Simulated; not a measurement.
# S2Na2Cs, r2SCAN with spin-orbit coupling: a self-consistent calculation at fixed positions

Program: an electronic-structure code (development build), plane waves with its own PAW datasets. The cell is a crystal's, with a point defect. It was generated, and needn't be a real material.

## Input

Lengths are in Å, energies in eV and positions fractional. Keys for the starting density, mixing and convergence are left out.

```yaml
crystal:
  lattice:
    - [4.852226, 0.002438, 0.023523]
    - [0.002438, 4.820099, 0.005637]
    - [0.038332, 0.009186, 7.888986]
  atoms:
    - { symbol: S, position: [0.252504, 0.238044, 0.223324] }
    - { symbol: S, position: [0.748297, 0.750696, 0.803841] }
    - { symbol: Na, position: [0.744761, 0.249989, 0.998002] }
    - { symbol: Na, position: [0.231332, 0.744018, 0.016323] }
    - { symbol: Cs, position: [0.75397, 0.738888, 0.360354] }
kpoints:
  mp_grid: { grid: [4, 4, 3], shift: [0.5, 0.5, 0.0] }
magnetization:
  noncollinear: true
  spin_orbit: true
scf:
  occupations: { method: fermi_dirac }
hamiltonian:
  pseudopotentials: { kind: paw_fr }
  xc: r2scan
basis:
  ecutwfc: 500
```

## Result

- Free energy: -10465.5051 eV per cell, -2093.1010 eV per atom (its zero depends on the PAW datasets)
- Energy extrapolated to zero smearing: -10465.3815 eV per cell
- Valence electrons: 39
- k-points at the start of the run: 24
- Spin: spinor wavefunctions, with every site's spin moment under 0.01 μB

Electrons near each atom are the smooth valence density's integral over a sphere (radii in Å: S 1.32, Na 1.40, Cs 1.40). The spheres may overlap, only waves up to 11 Å⁻¹ are summed, and the values aren't ionic charges.

| Atom | Electrons |
|---|---|
| S 1 | 5.18 |
| S 2 | 5.10 |
| Na 3 | 8.24 |
| Na 4 | 8.24 |
| Cs 5 | 6.69 |

Long-wave Fourier components of the smooth valence density, as its integral over the cell times exp(-iG·r), in electrons:

| h k l | d, Å | Re | Im |
|---|---|---|---|
| 0 0 1 | 7.889 | 14.7 | -6.68 |
| 1 0 0 | 4.852 | 0.66 | 5.63 |
| 0 1 0 | 4.820 | -0.31 | 5.54 |
| 1 0 1 | 4.151 | -4.46 | -2.49 |
| 0 1 1 | 4.117 | -3.25 | -2.43 |
| 1 0 -1 | 4.115 | 5.47 | -2.15 |
| 0 1 -1 | 4.109 | 3.24 | -2.43 |
| 0 0 2 | 3.944 | 6.87 | 4.28 |
| 1 1 0 | 3.421 | 3.57 | 0.92 |
| 1 -1 0 | 3.418 | -3.66 | -1.40 |
| 1 1 1 | 3.149 | 13.9 | 3.40 |
| 1 -1 1 | 3.142 | -14.7 | -2.64 |
| 1 -1 -1 | 3.130 | -13.5 | 1.43 |
| 1 1 -1 | 3.129 | 14.2 | -0.72 |

A later search on this cell and these settings reached a state 12 meV per atom lower, so the state above isn't the ground state.
